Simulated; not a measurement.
# NiF6Pt, ωPBEh: a self-consistent calculation at fixed positions

Program: an electronic-structure code (development build), plane waves with its own PAW datasets. The cell is strained, with displaced atoms. It was generated, and needn't be a real material.

## Input

Lengths are in Å, energies in eV and positions fractional. Keys for the starting density, mixing and convergence are left out.

```yaml
crystal:
  lattice:
    - [4.915403, 0.116792, -0.001415]
    - [-2.356556, 4.244984, -0.090736]
    - [-2.425295, 1.278398, 4.769255]
  atoms:
    - { symbol: Ni, position: [0.489164, 0.503143, 0.500915] }
    - { symbol: F, position: [0.24287, 0.095315, 0.773393] }
    - { symbol: F, position: [0.887743, 0.368339, 0.740487] }
    - { symbol: F, position: [0.597518, 0.735556, 0.790382] }
    - { symbol: F, position: [0.742087, 0.863149, 0.259465] }
    - { symbol: F, position: [0.081876, 0.607967, 0.244785] }
    - { symbol: F, position: [0.356086, 0.265849, 0.22355] }
    - { symbol: Pt, position: [0.025631, 0.019549, 0.996802] }
kpoints:
  mp_grid: { grid: [3, 3, 2], shift: [0, 0, 0] }
magnetization:
  spin_polarized: false
scf:
  occupations: { method: fermi_dirac }
hamiltonian:
  pseudopotentials: { kind: paw }
  xc: wpbeh
basis:
  ecutwfc: 420
```

## Result

The hybrid ran on the mesh above. Its free energy and density were then corrected to a 4×4×4 mesh, by adding the change that a PBE run showed between the two meshes.

- Free energy: -23196.7872 eV per cell, -2899.5984 eV per atom (its zero depends on the PAW datasets)
- Valence electrons: 78
- k-points at the start of the run: 10
- Spin: not polarised

Electrons near each atom are the smooth valence density's integral over a sphere (radii in Å: Ni 1.38, F 0.96, Pt 1.40). The spheres may overlap, only waves up to 11 Å⁻¹ are summed, and the values aren't ionic charges.

| Atom | Electrons |
|---|---|
| Ni 1 | 17.34 |
| F 2 | 6.84 |
| F 3 | 6.77 |
| F 4 | 6.70 |
| F 5 | 6.72 |
| F 6 | 6.73 |
| F 7 | 6.85 |
| Pt 8 | 17.79 |

Long-wave Fourier components of the smooth valence density, as its integral over the cell times exp(-iG·r), in electrons:

| h k l | d, Å | Re | Im |
|---|---|---|---|
| 0 0 1 | 4.796 | 1.53 | 0.14 |
| 0 1 0 | 4.165 | -3.00 | -0.69 |
| 1 0 0 | 4.144 | -0.79 | -3.37 |
| 1 -1 -1 | 3.992 | 0.72 | -0.46 |
| 1 0 -1 | 3.759 | 27.6 | -1.44 |
| 1 -1 0 | 3.648 | 31.4 | 1.28 |
| 0 1 1 | 3.623 | 31.2 | 0.14 |
| 0 1 -1 | 2.816 | 19.2 | -2.95 |
| 1 0 1 | 2.746 | 18.3 | -2.87 |
| 1 -1 -2 | 2.699 | 20.7 | -2.14 |
| 1 1 0 | 2.527 | 6.41 | -4.24 |
| 2 -1 -1 | 2.456 | 7.88 | -1.19 |
| 1 -2 -1 | 2.425 | 6.06 | 1.51 |
| 1 0 -2 | 2.423 | -3.62 | -0.84 |

This state isn't known to be the ground state.
